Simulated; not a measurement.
# Bi4C10Ge2, a composed functional: a self-consistent calculation at fixed positions

Program: an electronic-structure code (development build), plane waves with its own PAW datasets. The cell is a known structure type with other elements put in, at an estimated volume, with no exact symmetry. It was generated, and needn't be a real material.

## Input

Lengths are in Å, energies in eV and positions fractional. Keys for the starting density, mixing and convergence are left out.

```yaml
crystal:
  lattice:
    - [-0.04705929, 5.62931215, 0.07370855]
    - [8.00319072, -2.88176682, -0.14516365]
    - [0.07433067, -0.07213824, -5.28066933]
  atoms:
    - { symbol: Bi, position: [0.390782, 0.327284, 0.746193] }
    - { symbol: Bi, position: [0.604174, 0.66586, 0.251396] }
    - { symbol: Bi, position: [0.062407, 0.660399, 0.747244] }
    - { symbol: Bi, position: [0.938032, 0.3312, 0.254624] }
    - { symbol: C, position: [0.570941, 0.000851, 0.457917] }
    - { symbol: C, position: [0.425606, 0.999432, 0.973026] }
    - { symbol: C, position: [0.267333, 0.188689, 0.327021] }
    - { symbol: C, position: [0.734337, 0.809004, 0.824041] }
    - { symbol: C, position: [0.066958, 0.805325, 0.332066] }
    - { symbol: C, position: [0.946029, 0.199016, 0.827937] }
    - { symbol: Ge, position: [0.682398, 0.000573, 0.789136] }
    - { symbol: Ge, position: [0.306205, 0.992221, 0.294083] }
    - { symbol: C, position: [0.732579, 0.509314, 0.534191] }
    - { symbol: C, position: [0.269389, 0.501346, 0.034686] }
    - { symbol: C, position: [0.235663, 0.496004, 0.5174] }
    - { symbol: C, position: [0.774027, 0.511084, 0.027554] }
kpoints:
  mp_grid: { grid: [4, 3, 4], shift: [0.0, 0.5, 0.5] }
magnetization:
  spin_polarized: false
scf:
  occupations: { method: gaussian, width: 0.1421 }
  lower_state_search: "off"
hamiltonian:
  pseudopotentials: { kind: paw }
  xc: { exchange: r2scan, correlation: pbe }
basis:
  ecutwfc: 500
```

## Result

- Free energy: -60713.9009 eV per cell, -3794.6188 eV per atom (its zero depends on the PAW datasets)
- Energy extrapolated to zero smearing: -60713.8512 eV per cell
- Valence electrons: 128
- k-points at the start of the run: 24
- Spin: not polarised

Electrons near each atom are the smooth valence density's integral over a sphere (radii in Å: Bi 1.40, C 1.06, Ge 1.40). The spheres may overlap, only waves up to 11 Å⁻¹ are summed, and the values aren't ionic charges.

| Atom | Electrons |
|---|---|
| Bi 1 | 12.88 |
| Bi 2 | 12.94 |
| Bi 3 | 12.94 |
| Bi 4 | 12.89 |
| C 5 | 3.93 |
| C 6 | 3.83 |
| C 7 | 3.60 |
| C 8 | 3.60 |
| C 9 | 3.71 |
| C 10 | 3.56 |
| Ge 11 | 14.72 |
| Ge 12 | 15.11 |
| C 13 | 3.64 |
| C 14 | 3.57 |
| C 15 | 3.61 |
| C 16 | 3.57 |

Long-wave Fourier components of the smooth valence density, as its integral over the cell times exp(-iG·r), in electrons:

| h k l | d, Å | Re | Im |
|---|---|---|---|
| 0 1 0 | 7.977 | -2.77 | 0.35 |
| 1 -1 0 | 5.334 | -6.78 | 0.15 |
| 1 0 0 | 5.280 | -6.27 | -0.99 |
| 0 0 1 | 5.278 | -1.41 | -0.39 |
| 0 1 1 | 4.458 | 0.97 | -0.10 |
| 0 1 -1 | 4.347 | -0.82 | 0.24 |
| 0 2 0 | 3.988 | 10.5 | -0.56 |
| 1 -2 0 | 3.897 | -21.0 | 0.13 |
| 1 1 0 | 3.834 | -21.1 | -0.83 |
| 1 -1 -1 | 3.817 | 6.40 | 6.63 |
| 1 0 -1 | 3.763 | 6.51 | 6.57 |
| 1 0 1 | 3.704 | -6.78 | 6.09 |
| 1 -1 1 | 3.689 | -6.50 | 6.21 |
| 0 2 1 | 3.225 | 1.18 | -0.84 |

This state isn't known to be the ground state.
